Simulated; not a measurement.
# C4O8, r2SCAN: a self-consistent calculation at fixed positions

Program: an electronic-structure code (development build), plane waves with its own PAW datasets. The cell is strained, with displaced atoms. It was generated, and needn't be a real material.

## Input

Lengths are in Å, energies in eV and positions fractional. Keys for the starting density, mixing and convergence are left out.

```yaml
crystal:
  lattice:
    - [5.76756742, -0.0130992, 0.01169364]
    - [-0.0130992, 5.7628946, 0.00227902]
    - [0.01169364, 0.00227902, 5.70278305]
  atoms:
    - { symbol: C, position: [0.99719676, 0.99691057, 0.99737354] }
    - { symbol: C, position: [0.50112868, 0.00128225, 0.49860102] }
    - { symbol: C, position: [0.49930758, 0.5005362, 0.00081266] }
    - { symbol: C, position: [0.99700338, 0.49769329, 0.50027037] }
    - { symbol: O, position: [0.10912895, 0.10785232, 0.11038513] }
    - { symbol: O, position: [0.39170736, 0.88894672, 0.60931289] }
    - { symbol: O, position: [0.6081163, 0.39090385, 0.89204813] }
    - { symbol: O, position: [0.8922081, 0.60886764, 0.3929697] }
    - { symbol: O, position: [0.89108001, 0.89348485, 0.89314587] }
    - { symbol: O, position: [0.60930603, 0.10967109, 0.39253571] }
    - { symbol: O, position: [0.39323964, 0.61145597, 0.10900155] }
    - { symbol: O, position: [0.10535563, 0.39251766, 0.61093743] }
kpoints:
  mp_grid: { grid: [3, 3, 3], shift: [0.5, 0.0, 0.0] }
magnetization:
  spin_polarized: false
scf:
  occupations: { method: fermi_dirac }
  lower_state_search: "off"
hamiltonian:
  pseudopotentials: { kind: paw }
  xc: r2scan
basis:
  ecutwfc: 500
```

## Result

- Free energy: -5547.1912 eV per cell, -462.2659 eV per atom (its zero depends on the PAW datasets)
- Energy extrapolated to zero smearing: -5547.1912 eV per cell
- Valence electrons: 64
- k-points at the start of the run: 14
- Spin: not polarised

Electrons near each atom are the smooth valence density's integral over a sphere (radii in Å: C 1.06, O 0.95). The spheres may overlap, only waves up to 11 Å⁻¹ are summed, and the values aren't ionic charges.

| Atom | Electrons |
|---|---|
| C 1 | 6.99 |
| C 2 | 6.91 |
| C 3 | 6.92 |
| C 4 | 6.99 |
| O 5 | 6.15 |
| O 6 | 6.18 |
| O 7 | 6.20 |
| O 8 | 6.23 |
| O 9 | 6.30 |
| O 10 | 6.24 |
| O 11 | 6.22 |
| O 12 | 6.22 |

Long-wave Fourier components of the smooth valence density, as its integral over the cell times exp(-iG·r), in electrons:

| h k l | d, Å | Re | Im |
|---|---|---|---|
| 1 0 0 | 5.768 | 0.03 | 0.21 |
| 0 1 0 | 5.763 | 0.04 | 0.09 |
| 0 0 1 | 5.703 | 0.01 | 0.03 |
| 1 -1 0 | 4.086 | -0.18 | 0.09 |
| 1 1 0 | 4.067 | 0.18 | -0.17 |
| 1 0 1 | 4.063 | -0.14 | -0.01 |
| 0 1 1 | 4.055 | 0.19 | -0.07 |
| 0 1 -1 | 4.052 | 0.11 | 0.18 |
| 1 0 -1 | 4.047 | -0.08 | -0.18 |
| 1 -1 1 | 3.325 | 26.5 | -0.09 |
| 1 -1 -1 | 3.318 | 26.7 | 0.23 |
| 1 1 1 | 3.317 | 26.4 | -0.01 |
| 1 1 -1 | 3.306 | 26.4 | 0.16 |
| 2 0 0 | 2.884 | 15.2 | 0.13 |

This state isn't known to be the ground state.
